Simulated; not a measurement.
# Ca2Nb4O8, r2SCAN: a self-consistent calculation at fixed positions

Program: an electronic-structure code (development build), plane waves with its own PAW datasets. The cell is a known structure type with other elements put in, at an estimated volume. It was generated, and needn't be a real material.

## Input

Lengths are in Å, energies in eV and positions fractional. Keys for the starting density, mixing and convergence are left out.

```yaml
crystal:
  lattice:
    - [0.0, 4.51785208, 4.51785208]
    - [4.51785208, 0.0, 4.51785208]
    - [4.51785208, 4.51785208, 0.0]
  atoms:
    - { symbol: Ca, position: [0.0, 0.0, 0.0] }
    - { symbol: Ca, position: [0.25, 0.25, 0.25] }
    - { symbol: Nb, position: [0.625, 0.625, 0.625] }
    - { symbol: Nb, position: [0.125, 0.625, 0.625] }
    - { symbol: Nb, position: [0.625, 0.625, 0.125] }
    - { symbol: Nb, position: [0.625, 0.125, 0.625] }
    - { symbol: O, position: [0.39, 0.39, 0.39] }
    - { symbol: O, position: [0.42, 0.86, 0.86] }
    - { symbol: O, position: [0.39, 0.39, 0.83] }
    - { symbol: O, position: [0.86, 0.42, 0.86] }
    - { symbol: O, position: [0.83, 0.39, 0.39] }
    - { symbol: O, position: [0.86, 0.86, 0.86] }
    - { symbol: O, position: [0.39, 0.83, 0.39] }
    - { symbol: O, position: [0.86, 0.86, 0.42] }
kpoints:
  mp_grid: { grid: [4, 4, 4], shift: [0.0, 0.0, 0.0] }
magnetization:
  spin_polarized: false
scf:
  occupations: { method: tetrahedron }
  lower_state_search: "off"
hamiltonian:
  pseudopotentials: { kind: paw }
  xc: r2scan
basis:
  ecutwfc: 500
```

## Result

- Free energy: -26459.9125 eV per cell, -1889.9938 eV per atom (its zero depends on the PAW datasets)
- Valence electrons: 120
- k-points at the start of the run: 8
- Spin: not polarised

Electrons near each atom are the smooth valence density's integral over a sphere (radii in Å: Ca 1.40, Nb 1.40, O 0.95). The spheres may overlap, only waves up to 11 Å⁻¹ are summed, and the values aren't ionic charges.

| Atom | Electrons |
|---|---|
| Ca 1 | 8.78 |
| Ca 2 | 8.78 |
| Nb 3 | 11.59 |
| Nb 4 | 11.59 |
| Nb 5 | 11.59 |
| Nb 6 | 11.59 |
| O 7 | 5.81 |
| O 8 | 5.81 |
| O 9 | 5.81 |
| O 10 | 5.81 |
| O 11 | 5.81 |
| O 12 | 5.81 |
| O 13 | 5.81 |
| O 14 | 5.81 |

Long-wave Fourier components of the smooth valence density, as its integral over the cell times exp(-iG·r), in electrons:

| h k l | d, Å | Re | Im |
|---|---|---|---|
| 0 0 1 | 5.217 | -10.8 | 10.8 |
| 0 1 0 | 5.217 | -10.8 | 10.8 |
| 1 0 0 | 5.217 | -10.8 | 10.8 |
| 1 1 1 | 5.217 | -10.8 | -10.8 |
| 1 2 1 | 3.195 | 13.1 | 0.00 |
| 2 1 1 | 3.195 | 13.1 | 0.00 |
| 0 1 -1 | 3.195 | 13.1 | 0.00 |
| 1 0 -1 | 3.195 | 13.1 | 0.00 |
| 1 1 2 | 3.195 | 13.1 | 0.00 |
| 1 -1 0 | 3.195 | 13.1 | 0.00 |
| 0 1 2 | 2.724 | 12.7 | 12.7 |
| 0 2 1 | 2.724 | 12.7 | 12.7 |
| 1 0 2 | 2.724 | 12.7 | 12.7 |
| 1 1 -1 | 2.724 | 12.7 | -12.7 |

This state isn't known to be the ground state.
